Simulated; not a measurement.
# F6MnRb2Na, r2SCAN +U: a self-consistent calculation at fixed positions

Program: an electronic-structure code (development build), plane waves with its own PAW datasets. The cell matches entry 1532271 of the Crystallography Open Database, at 0.994 times its volume per atom.

## Input

Lengths are in Å, energies in eV and positions fractional. Keys for the starting density, mixing and convergence are left out.

```yaml
crystal:
  lattice:
    - [-2.95165323, 2.95165323, 4.32143989]
    - [2.95165323, -2.95165323, 4.32143989]
    - [2.95165323, 2.95165323, -4.32143989]
  atoms:
    - { symbol: F, position: [0.231, 0.231, 0.0] }
    - { symbol: F, position: [0.769, 0.769, 0.0] }
    - { symbol: Mn, position: [0.0, 0.0, 0.0] }
    - { symbol: Rb, position: [0.75, 0.25, 0.5] }
    - { symbol: Rb, position: [0.25, 0.75, 0.5] }
    - { symbol: F, position: [0.221, 0.221, 0.442] }
    - { symbol: F, position: [0.221, 0.779, 0.0] }
    - { symbol: F, position: [0.779, 0.779, 0.558] }
    - { symbol: F, position: [0.779, 0.221, 0.0] }
    - { symbol: Na, position: [0.5, 0.5, 0.0] }
kpoints:
  mp_grid: { grid: [4, 4, 4], shift: [0.5, 0.5, 0.5] }
magnetization:
  spin_polarized: true
scf:
  occupations: { method: fermi_dirac, width: 0.0112 }
hamiltonian:
  pseudopotentials: { kind: paw }
  xc: r2scan
  hubbard:
    projectors: all-electron-ortho-atomic
    sites: [{ species: Mn, l: d, u_eff: 1.13 }]
basis:
  ecutwfc: 500
```

## Result

- Free energy: -16819.5664 eV per cell, -1681.9566 eV per atom (its zero depends on the PAW datasets)
- Energy extrapolated to zero smearing: -16819.5664 eV per cell
- Valence electrons: 84
- k-points at the start of the run: 32 (the crystal's symmetry wasn't imposed)
- Spin: collinear
- Total spin moment of the cell: about 4.0 μB

Electrons near each atom are the smooth valence density's integral over a sphere (radii in Å: F 0.96, Mn 1.40, Rb 1.40, Na 1.40). The spheres may overlap, only waves up to 11 Å⁻¹ are summed, and the values aren't ionic charges. The spin moments are the program's own, from other spheres that don't overlap.

| Atom | Electrons | Spin moment, μB |
|---|---|---|
| F 1 | 6.76 | 0.07 |
| F 2 | 6.76 | 0.07 |
| Mn 3 | 15.59 | 3.24 |
| Rb 4 | 7.47 | 0.00 |
| Rb 5 | 7.47 | 0.00 |
| F 6 | 6.77 | 0.02 |
| F 7 | 6.77 | 0.02 |
| F 8 | 6.77 | 0.02 |
| F 9 | 6.77 | 0.02 |
| Na 10 | 8.35 | 0.00 |

Eigenvalues of the Hubbard occupation matrices (spin up; spin down):

- Mn 3 3d: 0.33 0.99 0.99 1.00 1.00; 0.07 0.07 0.09 0.16 0.21

Long-wave Fourier components of the smooth valence density, as the integral over the cell of the density times exp(-iG·r), in electrons:

| h k l | d, Å | Re | Im |
|---|---|---|---|
| 0 1 0 | 4.875 | 11.0 | 0.00 |
| 0 1 -1 | 4.875 | 11.0 | 0.00 |
| 1 0 0 | 4.875 | 11.0 | 0.00 |
| 1 0 -1 | 4.875 | 11.0 | 0.00 |
| 1 1 -1 | 4.321 | 20.5 | 0.00 |
| 0 0 1 | 4.174 | 21.1 | 0.00 |
| 1 -1 0 | 4.174 | 21.1 | 0.00 |
| 0 2 -1 | 3.002 | 15.1 | 0.00 |
| 1 1 0 | 3.002 | 15.1 | 0.00 |
| 1 1 -2 | 3.002 | 15.1 | 0.00 |
| 2 0 -1 | 3.002 | 15.1 | 0.00 |
| 1 -1 1 | 2.952 | 15.4 | 0.00 |
| 1 -1 -1 | 2.952 | 15.4 | 0.00 |
| 1 2 -2 | 2.589 | 3.10 | 0.00 |

This state isn't known to be the ground state.
